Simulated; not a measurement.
# Yb2In2, PBE: a self-consistent calculation at fixed positions

Program: an electronic-structure code (development build), plane waves with its own PAW datasets. The cell is a known structure type with other elements put in, at an estimated volume. It was generated, and needn't be a real material.

## Input

Lengths are in Å, energies in eV and positions fractional. Keys for the starting density, mixing and convergence are left out.

```yaml
crystal:
  lattice:
    - [3.66676352, 3.66676352, 0.0]
    - [0.0, 3.66676352, 3.66676352]
    - [3.66676352, 0.0, 3.66676352]
  atoms:
    - { symbol: Yb, position: [0.25, 0.25, 0.25] }
    - { symbol: Yb, position: [0.75, 0.75, 0.75] }
    - { symbol: In, position: [0.0, 0.0, 0.0] }
    - { symbol: In, position: [0.5, 0.5, 0.5] }
kpoints:
  mp_grid: { grid: [4, 4, 4], shift: [0.0, 0.0, 0.0] }
magnetization:
  spin_polarized: true
scf:
  occupations: { method: gaussian, width: 0.0682 }
hamiltonian:
  pseudopotentials: { kind: paw }
  xc: pbe
basis:
  ecutwfc: 420
```

## Result

- Free energy: -38787.4685 eV per cell, -9696.8671 eV per atom (its zero depends on the PAW datasets)
- Energy extrapolated to zero smearing: -38787.4660 eV per cell
- Valence electrons: 74
- k-points at the start of the run: 8
- Spin: collinear, with every site's spin moment under 0.01 μB

Electrons near each atom are the smooth valence density's integral over a sphere (radii in Å: Yb 1.40, In 1.40). The spheres may overlap, only waves up to 11 Å⁻¹ are summed, and the values aren't ionic charges.

| Atom | Electrons |
|---|---|
| Yb 1 | 22.11 |
| Yb 2 | 22.11 |
| In 3 | 11.58 |
| In 4 | 11.58 |

Long-wave Fourier components of the smooth valence density, as its integral over the cell times exp(-iG·r), in electrons:

| h k l | d, Å | Re | Im |
|---|---|---|---|
| 0 1 1 | 3.667 | -18.7 | 0.00 |
| 1 0 1 | 3.667 | -18.7 | 0.00 |
| 1 1 0 | 3.667 | -18.7 | 0.00 |
| 0 1 -1 | 2.593 | 43.0 | 0.00 |
| 1 0 -1 | 2.593 | 43.0 | 0.00 |
| 1 1 2 | 2.593 | 43.0 | 0.00 |
| 1 -1 0 | 2.593 | 43.0 | 0.00 |
| 1 2 1 | 2.593 | 43.0 | 0.00 |
| 2 1 1 | 2.593 | 43.0 | 0.00 |
| 0 0 2 | 2.117 | -15.3 | 0.00 |
| 0 2 0 | 2.117 | -15.3 | 0.00 |
| 2 0 0 | 2.117 | -15.3 | 0.00 |
| 2 2 2 | 2.117 | -15.3 | 0.00 |
| 0 2 2 | 1.833 | 29.8 | 0.00 |

This state isn't known to be the ground state.
